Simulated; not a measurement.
# Ge2Br6Mn2, revPBE0: a self-consistent calculation at fixed positions

Program: an electronic-structure code (development build), plane waves with its own PAW datasets. The cell is a known structure type with other elements put in, then strained and with its atoms displaced. It was generated, and needn't be a real material.

## Input

Lengths are in Å, energies in eV and positions fractional. Keys for the starting density, mixing and convergence are left out.

```yaml
crystal:
  lattice:
    - [3.619863, 6.235055, -0.040108]
    - [-3.659172, 6.257751, -0.028532]
    - [-0.01015, -0.034749, 6.175428]
  atoms:
    - { symbol: Ge, position: [0.314827, 0.321372, 0.755672] }
    - { symbol: Ge, position: [0.644279, 0.668444, 0.270105] }
    - { symbol: Br, position: [0.188478, 0.160638, 0.255977] }
    - { symbol: Br, position: [0.835063, 0.3254, 0.779415] }
    - { symbol: Br, position: [0.659236, 0.169352, 0.246566] }
    - { symbol: Br, position: [0.824907, 0.86519, 0.786025] }
    - { symbol: Br, position: [0.157229, 0.690051, 0.249254] }
    - { symbol: Br, position: [0.337042, 0.817982, 0.719631] }
    - { symbol: Mn, position: [0.017549, 0.983507, 0.979762] }
    - { symbol: Mn, position: [0.98448, 0.017369, 0.488818] }
kpoints:
  mp_grid: { grid: [2, 2, 2], shift: [0, 0, 0] }
magnetization:
  spin_polarized: false
scf:
  occupations: { method: fermi_dirac }
hamiltonian:
  pseudopotentials: { kind: paw }
  xc: revpbe0
basis:
  ecutwfc: 420
```

## Result

The hybrid ran on the mesh above. Its free energy and density were then corrected to a 3×3×3 mesh, by adding the change that a revPBE run showed between the two meshes.

- Free energy: -33123.9909 eV per cell, -3312.3991 eV per atom (its zero depends on the PAW datasets)
- Valence electrons: 100
- k-points at the start of the run: 8
- Spin: not polarised

Electrons near each atom are the smooth valence density's integral over a sphere (radii in Å: Ge 1.40, Br 1.40, Mn 1.40). The spheres may overlap, only waves up to 11 Å⁻¹ are summed, and the values aren't ionic charges.

| Atom | Electrons |
|---|---|
| Ge 1 | 12.03 |
| Ge 2 | 12.03 |
| Br 3 | 6.07 |
| Br 4 | 6.10 |
| Br 5 | 6.10 |
| Br 6 | 6.19 |
| Br 7 | 6.12 |
| Br 8 | 6.08 |
| Mn 9 | 14.42 |
| Mn 10 | 14.21 |

Long-wave Fourier components of the smooth valence density, as its integral over the cell times exp(-iG·r), in electrons:

| h k l | d, Å | Re | Im |
|---|---|---|---|
| 0 1 0 | 6.306 | 22.9 | -0.55 |
| 1 0 0 | 6.272 | 19.3 | -1.92 |
| 1 1 0 | 6.246 | 21.1 | -1.46 |
| 0 0 1 | 6.175 | -0.01 | 0.51 |
| 1 0 -1 | 4.419 | -8.94 | -4.69 |
| 0 1 -1 | 4.418 | -11.9 | -0.74 |
| 1 1 -1 | 4.416 | 11.0 | 4.10 |
| 0 1 1 | 4.406 | 12.5 | 1.45 |
| 1 0 1 | 4.382 | 12.7 | 1.97 |
| 1 1 1 | 4.367 | -11.1 | 1.68 |
| 1 -1 0 | 3.639 | 35.1 | 1.84 |
| 1 2 0 | 3.624 | 35.5 | 6.47 |
| 2 1 0 | 3.605 | 34.9 | 6.31 |
| 0 2 0 | 3.153 | 0.30 | -0.50 |

This state isn't known to be the ground state.
